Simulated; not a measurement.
# Pb2HgAl2, PBE0: a self-consistent calculation at fixed positions

Program: an electronic-structure code (development build), plane waves with its own PAW datasets. The cell is a known structure type with other elements put in, then strained and with its atoms displaced. It was generated, and needn't be a real material.

## Input

Lengths are in Å, energies in eV and positions fractional. Keys for the starting density, mixing and convergence are left out.

```yaml
crystal:
  lattice:
    - [0.010401, 4.300646, 0.021624]
    - [4.384199, 0.010401, 0.118036]
    - [2.049226, 2.128397, -5.350969]
  atoms:
    - { symbol: Pb, position: [0.377288, 0.379102, 0.21829] }
    - { symbol: Pb, position: [0.617953, 0.631427, 0.751394] }
    - { symbol: Hg, position: [0.020364, 0.999534, 0.009093] }
    - { symbol: Al, position: [0.739242, 0.226558, 0.51813] }
    - { symbol: Al, position: [0.240241, 0.736334, 0.507332] }
kpoints:
  mp_grid: { grid: [3, 3, 2], shift: [0, 0, 0] }
magnetization:
  spin_polarized: false
scf:
  occupations: { method: fermi_dirac, width: 0.0254 }
hamiltonian:
  pseudopotentials: { kind: paw }
  xc: pbe0
basis:
  ecutwfc: 420
```

## Result

The hybrid ran on the mesh above. Its free energy and density were then corrected to a 5×4×4 mesh, by adding the change that a PBE run showed between the two meshes.

- Free energy: -38699.6506 eV per cell, -7739.9301 eV per atom (its zero depends on the PAW datasets)
- Valence electrons: 54
- k-points at the start of the run: 10
- Spin: not polarised

Electrons near each atom are the smooth valence density's integral over a sphere (radii in Å: Pb 1.40, Hg 1.40, Al 1.40). The spheres may overlap, only waves up to 11 Å⁻¹ are summed, and the values aren't ionic charges.

| Atom | Electrons |
|---|---|
| Pb 1 | 12.44 |
| Pb 2 | 12.61 |
| Hg 3 | 18.63 |
| Al 4 | 2.30 |
| Al 5 | 2.31 |

Long-wave Fourier components of the smooth valence density, as its integral over the cell times exp(-iG·r), in electrons:

| h k l | d, Å | Re | Im |
|---|---|---|---|
| 0 0 1 | 5.415 | 15.8 | -0.48 |
| 0 1 0 | 4.139 | 1.76 | 0.51 |
| 1 0 0 | 4.010 | 1.10 | -2.14 |
| 0 1 1 | 3.986 | 0.25 | -1.74 |
| 1 0 1 | 3.983 | 0.41 | -4.36 |
| 1 1 1 | 3.075 | 26.8 | -1.24 |
| 1 -1 0 | 3.062 | 26.9 | -0.86 |
| 0 1 -1 | 2.863 | 21.0 | -0.46 |
| 1 0 -1 | 2.778 | 20.1 | -1.48 |
| 1 0 2 | 2.752 | 19.0 | -1.19 |
| 1 1 0 | 2.727 | 12.3 | -1.35 |
| 0 1 2 | 2.714 | 18.6 | -0.14 |
| 0 0 2 | 2.707 | -1.04 | -3.87 |
| 1 -1 1 | 2.701 | 12.6 | -2.06 |

This state isn't known to be the ground state.
